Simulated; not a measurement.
# Yb2Si2O7, PBE: a self-consistent calculation at fixed positions

Program: an electronic-structure code (development build), plane waves with its own PAW datasets. The cell is strained, with displaced atoms. It was generated, and needn't be a real material.

## Input

Lengths are in Å, energies in eV and positions fractional. Keys for the starting density, mixing and convergence are left out.

```yaml
crystal:
  lattice:
    - [3.423875, 4.422708, 0.169676]
    - [3.305795, -4.332209, 0.058349]
    - [0.822794, -0.044542, -4.575931]
  atoms:
    - { symbol: Yb, position: [0.305401, 0.683349, 0.002795] }
    - { symbol: Yb, position: [0.693748, 0.297162, 0.00518] }
    - { symbol: Si, position: [0.221838, 0.213943, 0.592866] }
    - { symbol: Si, position: [0.783169, 0.78697, 0.414894] }
    - { symbol: O, position: [0.004271, 0.001089, 0.508134] }
    - { symbol: O, position: [0.37675, 0.383906, 0.281752] }
    - { symbol: O, position: [0.618091, 0.620595, 0.725137] }
    - { symbol: O, position: [0.386824, 0.092212, 0.781166] }
    - { symbol: O, position: [0.909492, 0.611108, 0.228478] }
    - { symbol: O, position: [0.610184, 0.914403, 0.229803] }
    - { symbol: O, position: [0.088749, 0.386807, 0.787372] }
kpoints:
  mp_grid: { grid: [4, 4, 4], shift: [0.0, 0.5, 0.5] }
magnetization:
  spin_polarized: false
scf:
  occupations: { method: fermi_dirac }
  lower_state_search: "off"
hamiltonian:
  pseudopotentials: { kind: paw }
  xc: pbe
basis:
  ecutwfc: 420
```

## Result

- Free energy: -32847.5166 eV per cell, -2986.1379 eV per atom (its zero depends on the PAW datasets)
- Energy extrapolated to zero smearing: -32847.2331 eV per cell
- Valence electrons: 98
- k-points at the start of the run: 32
- Spin: not polarised

Electrons near each atom are the smooth valence density's integral over a sphere (radii in Å: Yb 1.40, Si 1.40, O 0.95). The spheres may overlap, only waves up to 11 Å⁻¹ are summed, and the values aren't ionic charges.

| Atom | Electrons |
|---|---|
| Yb 1 | 22.25 |
| Yb 2 | 22.20 |
| Si 3 | 7.76 |
| Si 4 | 7.47 |
| O 5 | 6.07 |
| O 6 | 5.84 |
| O 7 | 5.82 |
| O 8 | 5.95 |
| O 9 | 5.87 |
| O 10 | 5.92 |
| O 11 | 5.87 |

Long-wave Fourier components of the smooth valence density, as its integral over the cell times exp(-iG·r), in electrons:

| h k l | d, Å | Re | Im |
|---|---|---|---|
| 1 0 0 | 5.380 | -14.9 | -0.37 |
| 0 1 0 | 5.224 | -15.0 | -1.05 |
| 0 0 1 | 4.600 | 32.4 | -0.74 |
| 1 -1 0 | 4.375 | -15.9 | 1.78 |
| 0 1 1 | 3.693 | -10.7 | -0.59 |
| 1 0 1 | 3.686 | -9.61 | 0.22 |
| 1 0 -1 | 3.333 | -21.8 | -0.68 |
| 1 1 0 | 3.331 | 18.5 | 2.07 |
| 0 1 -1 | 3.253 | -21.6 | -1.68 |
| 1 -1 -1 | 3.209 | -35.0 | 0.39 |
| 1 -1 1 | 3.133 | -34.3 | 2.96 |
| 1 1 1 | 2.904 | 37.3 | 1.40 |
| 2 -1 0 | 2.702 | 24.0 | -2.11 |
| 2 0 0 | 2.690 | -14.7 | -0.23 |

This state isn't known to be the ground state.
